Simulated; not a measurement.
# H3CaOs, a composed functional: a self-consistent calculation at fixed positions

Program: an electronic-structure code (development build), plane waves with its own PAW datasets. The cell is a known structure type with other elements put in, at an estimated volume. It was generated, and needn't be a real material.

## Input

Lengths are in Å, energies in eV and positions fractional. Keys for the starting density, mixing and convergence are left out.

```yaml
crystal:
  lattice:
    - [3.624352, 0.0, 0.0]
    - [0.0, 3.624352, 0.0]
    - [0.0, 0.0, 3.624352]
  atoms:
    - { symbol: H, position: [0.5, 0.0, 0.0] }
    - { symbol: H, position: [0.0, 0.5, 0.0] }
    - { symbol: H, position: [0.0, 0.0, 0.5] }
    - { symbol: Ca, position: [0.5, 0.5, 0.5] }
    - { symbol: Os, position: [0.0, 0.0, 0.0] }
kpoints:
  mp_grid: { grid: [5, 5, 5], shift: [0.0, 0.0, 0.0] }
magnetization:
  spin_polarized: false
scf:
  occupations: { method: cold, width: 0.0107 }
  lower_state_search: "off"
hamiltonian:
  pseudopotentials: { kind: paw }
  xc: { exchange: r2scan, correlation: pbesol }
basis:
  ecutwfc: 500
```

## Result

- Free energy: -13285.4157 eV per cell, -2657.0831 eV per atom (its zero depends on the PAW datasets)
- Energy extrapolated to zero smearing: -13285.4155 eV per cell
- Valence electrons: 29
- k-points at the start of the run: 10
- Spin: not polarised

Electrons near each atom are the smooth valence density's integral over a sphere (radii in Å: H 0.66, Ca 1.40, Os 1.40). The spheres may overlap, only waves up to 11 Å⁻¹ are summed, and the values aren't ionic charges.

| Atom | Electrons |
|---|---|
| H 1 | 0.74 |
| H 2 | 0.74 |
| H 3 | 0.74 |
| Ca 4 | 8.53 |
| Os 5 | 15.16 |

Long-wave Fourier components of the smooth valence density, as its integral over the cell times exp(-iG·r), in electrons:

| h k l | d, Å | Re | Im |
|---|---|---|---|
| 0 0 1 | 3.624 | 5.13 | 0.00 |
| 0 1 0 | 3.624 | 5.13 | 0.00 |
| 1 0 0 | 3.624 | 5.13 | 0.00 |
| 0 1 1 | 2.563 | 11.9 | 0.00 |
| 0 1 -1 | 2.563 | 11.9 | 0.00 |
| 1 0 1 | 2.563 | 11.9 | 0.00 |
| 1 0 -1 | 2.563 | 11.9 | 0.00 |
| 1 1 0 | 2.563 | 11.9 | 0.00 |
| 1 -1 0 | 2.563 | 11.9 | 0.00 |
| 1 1 1 | 2.092 | 0.32 | 0.00 |
| 1 1 -1 | 2.092 | 0.32 | 0.00 |
| 1 -1 1 | 2.092 | 0.32 | 0.00 |
| 1 -1 -1 | 2.092 | 0.32 | 0.00 |
| 0 0 2 | 1.812 | 8.29 | 0.00 |

This state isn't known to be the ground state.
